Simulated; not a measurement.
# Br2Cl6Rb2Sb2, PBE: a self-consistent calculation at fixed positions

Program: an electronic-structure code (development build), plane waves with its own PAW datasets. The cell is a known structure type with other elements put in, then strained and with its atoms displaced. It was generated, and needn't be a real material.

## Input

Lengths are in Å, energies in eV and positions fractional. Keys for the starting density, mixing and convergence are left out.

```yaml
crystal:
  lattice:
    - [8.547143, -0.106038, -0.146125]
    - [-1.224021, 4.884551, 0.026562]
    - [-3.484554, -2.662065, 8.90625]
  atoms:
    - { symbol: Br, position: [0.78115, 0.409258, 0.066626] }
    - { symbol: Br, position: [0.239823, 0.565907, 0.940891] }
    - { symbol: Cl, position: [0.438979, 0.360036, 0.334776] }
    - { symbol: Cl, position: [0.56992, 0.619427, 0.687538] }
    - { symbol: Rb, position: [0.687716, 0.00846, 0.352122] }
    - { symbol: Rb, position: [0.295134, 0.999923, 0.646241] }
    - { symbol: Sb, position: [0.16983, 0.300728, 0.21033] }
    - { symbol: Sb, position: [0.88251, 0.69535, 0.818305] }
    - { symbol: Cl, position: [0.109113, 0.283455, 0.400206] }
    - { symbol: Cl, position: [0.902352, 0.704497, 0.5855] }
    - { symbol: Cl, position: [0.214754, 0.739108, 0.282753] }
    - { symbol: Cl, position: [0.752532, 0.22301, 0.686935] }
kpoints:
  mp_grid: { grid: [3, 4, 2], shift: [0.0, 0.5, 0.5] }
magnetization:
  spin_polarized: false
scf:
  occupations: { method: fermi_dirac }
  lower_state_search: "off"
hamiltonian:
  pseudopotentials: { kind: paw }
  xc: pbe
basis:
  ecutwfc: 420
```

## Result

- Free energy: -31556.4012 eV per cell, -2629.7001 eV per atom (its zero depends on the PAW datasets)
- Energy extrapolated to zero smearing: -31556.4012 eV per cell
- Valence electrons: 104
- k-points at the start of the run: 12
- Spin: not polarised

Electrons near each atom are the smooth valence density's integral over a sphere (radii in Å: Br 1.40, Cl 1.28, Rb 1.40, Sb 1.40). The spheres may overlap, only waves up to 11 Å⁻¹ are summed, and the values aren't ionic charges.

| Atom | Electrons |
|---|---|
| Br 1 | 6.03 |
| Br 2 | 6.03 |
| Cl 3 | 6.49 |
| Cl 4 | 6.29 |
| Rb 5 | 7.46 |
| Rb 6 | 7.46 |
| Sb 7 | 13.84 |
| Sb 8 | 13.05 |
| Cl 9 | 6.45 |
| Cl 10 | 6.30 |
| Cl 11 | 6.51 |
| Cl 12 | 6.35 |

Long-wave Fourier components of the smooth valence density, as its integral over the cell times exp(-iG·r), in electrons:

| h k l | d, Å | Re | Im |
|---|---|---|---|
| 0 0 1 | 8.848 | -8.89 | -1.52 |
| 1 0 -1 | 7.502 | 30.4 | -1.24 |
| 1 0 0 | 7.477 | 12.8 | -2.88 |
| 1 0 -2 | 4.812 | -0.58 | 1.98 |
| 1 0 1 | 4.792 | -15.5 | 1.00 |
| 1 -1 0 | 4.758 | 5.50 | -2.72 |
| 0 1 -1 | 4.729 | 12.1 | 2.42 |
| 0 1 0 | 4.657 | -13.1 | -1.64 |
| 0 0 2 | 4.424 | -23.9 | 2.18 |
| 1 -1 1 | 4.238 | 19.6 | -2.05 |
| 1 -1 -1 | 4.145 | -25.5 | 1.47 |
| 2 0 -1 | 4.133 | 18.3 | -2.28 |
| 0 1 -2 | 3.810 | 6.00 | 3.02 |
| 1 1 -1 | 3.792 | -3.78 | -1.87 |

This state isn't known to be the ground state.
